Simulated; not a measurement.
# Hg2Yb2, r2SCAN: a self-consistent calculation at fixed positions

Program: an electronic-structure code (development build), plane waves with its own PAW datasets. The cell is strained, with displaced atoms. It was generated, and needn't be a real material.

## Input

Lengths are in Å, energies in eV and positions fractional. Keys for the starting density, mixing and convergence are left out.

```yaml
crystal:
  lattice:
    - [3.657822, 0.147463, -3.751445]
    - [0.125303, 3.65928, -0.02216]
    - [3.624133, 0.103143, 3.717756]
  atoms:
    - { symbol: Hg, position: [0.006147, 0.991641, 0.972355] }
    - { symbol: Hg, position: [0.530244, 0.9816, 0.484732] }
    - { symbol: Yb, position: [0.012375, 0.525221, 0.526303] }
    - { symbol: Yb, position: [0.489404, 0.515084, 0.021815] }
kpoints:
  mp_grid: { grid: [4, 5, 4], shift: [0.0, 0.0, 0.5] }
magnetization:
  spin_polarized: false
scf:
  occupations: { method: fermi_dirac }
  lower_state_search: standard
hamiltonian:
  pseudopotentials: { kind: paw }
  xc: r2scan
basis:
  ecutwfc: 500
```

## Result

- Free energy: -55269.7401 eV per cell, -13817.4350 eV per atom (its zero depends on the PAW datasets)
- Energy extrapolated to zero smearing: -55269.6437 eV per cell
- Valence electrons: 88
- k-points at the start of the run: 40
- Spin: not polarised

Electrons near each atom are the smooth valence density's integral over a sphere (radii in Å: Hg 1.40, Yb 1.40). The spheres may overlap, only waves up to 11 Å⁻¹ are summed, and the values aren't ionic charges.

| Atom | Electrons |
|---|---|
| Hg 1 | 18.74 |
| Hg 2 | 18.73 |
| Yb 3 | 22.06 |
| Yb 4 | 22.04 |

Long-wave Fourier components of the smooth valence density, as the integral over the cell of the density times exp(-iG·r), in electrons:

| h k l | d, Å | Re | Im |
|---|---|---|---|
| 1 0 0 | 5.231 | 0.28 | -0.43 |
| 0 0 1 | 5.187 | -0.09 | 1.88 |
| 1 0 -1 | 3.734 | -7.94 | -12.6 |
| 0 1 0 | 3.653 | -7.30 | 7.04 |
| 1 0 1 | 3.635 | -7.10 | 6.25 |
| 1 1 0 | 3.079 | 0.49 | 4.54 |
| 0 1 1 | 3.046 | -0.46 | -1.29 |
| 0 1 -1 | 2.931 | -0.08 | -2.30 |
| 1 -1 0 | 2.917 | 0.36 | 3.84 |
| 1 1 1 | 2.669 | 51.3 | -6.13 |
| 1 1 -1 | 2.626 | 51.8 | -3.06 |
| 2 0 0 | 2.616 | 50.9 | -5.26 |
| 1 -1 -1 | 2.596 | 49.3 | 0.94 |
| 0 0 2 | 2.594 | 49.4 | -3.12 |

This state isn't known to be the ground state.
